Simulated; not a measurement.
# S6Tl6B2, PBE: a self-consistent calculation at fixed positions

Program: an electronic-structure code (development build), plane waves with its own PAW datasets. The cell matches entry 1511323 of the Crystallography Open Database, at 0.994 times its volume per atom.

## Input

Lengths are in Å, energies in eV and positions fractional. Keys for the starting density, mixing and convergence are left out.

```yaml
crystal:
  lattice:
    - [5.433182, 0.0, 0.0]
    - [0.0, 9.679726, 0.0]
    - [-0.94422, 0.0, 6.609599]
  atoms:
    - { symbol: S, position: [0.6772, 0.25, 0.4384] }
    - { symbol: S, position: [0.3228, 0.75, 0.5616] }
    - { symbol: Tl, position: [0.7298, 0.5553, 0.329] }
    - { symbol: Tl, position: [0.2702, 0.0553, 0.671] }
    - { symbol: Tl, position: [0.2702, 0.4447, 0.671] }
    - { symbol: Tl, position: [0.7298, 0.9447, 0.329] }
    - { symbol: B, position: [0.396, 0.25, 0.254] }
    - { symbol: B, position: [0.604, 0.75, 0.746] }
    - { symbol: S, position: [0.2461, 0.0858, 0.1722] }
    - { symbol: S, position: [0.7539, 0.5858, 0.8278] }
    - { symbol: S, position: [0.7539, 0.9142, 0.8278] }
    - { symbol: S, position: [0.2461, 0.4142, 0.1722] }
    - { symbol: Tl, position: [0.8232, 0.25, 0.9746] }
    - { symbol: Tl, position: [0.1768, 0.75, 0.0254] }
kpoints:
  mp_grid: { grid: [4, 2, 3], shift: [0.5, 0.0, 0.0] }
magnetization:
  spin_polarized: false
scf:
  occupations: { method: fermi_dirac, width: 0.0162 }
  lower_state_search: "off"
hamiltonian:
  pseudopotentials: { kind: paw }
  xc: pbe
basis:
  ecutwfc: 420
```

## Result

- Free energy: -74394.8445 eV per cell, -5313.9175 eV per atom (its zero depends on the PAW datasets)
- Energy extrapolated to zero smearing: -74394.8445 eV per cell
- Valence electrons: 120
- k-points at the start of the run: 12
- Spin: not polarised

Electrons near each atom are the smooth valence density's integral over a sphere (radii in Å: S 1.32, Tl 1.40, B 1.15). The spheres may overlap, only waves up to 11 Å⁻¹ are summed, and the values aren't ionic charges.

| Atom | Electrons |
|---|---|
| S 1 | 5.43 |
| S 2 | 5.43 |
| Tl 3 | 11.16 |
| Tl 4 | 11.16 |
| Tl 5 | 11.16 |
| Tl 6 | 11.16 |
| B 7 | 3.27 |
| B 8 | 3.27 |
| S 9 | 5.44 |
| S 10 | 5.44 |
| S 11 | 5.44 |
| S 12 | 5.44 |
| Tl 13 | 11.17 |
| Tl 14 | 11.17 |

Long-wave Fourier components of the smooth valence density, as the integral over the cell of the density times exp(-iG·r), in electrons:

| h k l | d, Å | Re | Im |
|---|---|---|---|
| 0 0 1 | 6.610 | 0.74 | 0.00 |
| 0 1 1 | 5.458 | -0.99 | 0.00 |
| 0 1 -1 | 5.458 | 0.99 | 0.00 |
| 1 0 0 | 5.379 | -3.39 | 0.00 |
| 0 2 0 | 4.840 | 5.87 | 0.00 |
| 1 1 0 | 4.702 | 0.58 | 0.00 |
| 1 -1 0 | 4.702 | -0.58 | 0.00 |
| 1 0 -1 | 4.495 | -1.55 | 0.00 |
| 1 1 -1 | 4.077 | 7.41 | 0.00 |
| 1 -1 -1 | 4.077 | -7.41 | 0.00 |
| 1 0 1 | 3.910 | 27.9 | 0.00 |
| 0 2 1 | 3.905 | -19.5 | 0.00 |
| 0 2 -1 | 3.905 | -19.5 | 0.00 |
| 1 1 1 | 3.625 | 14.2 | 0.00 |

This state isn't known to be the ground state.
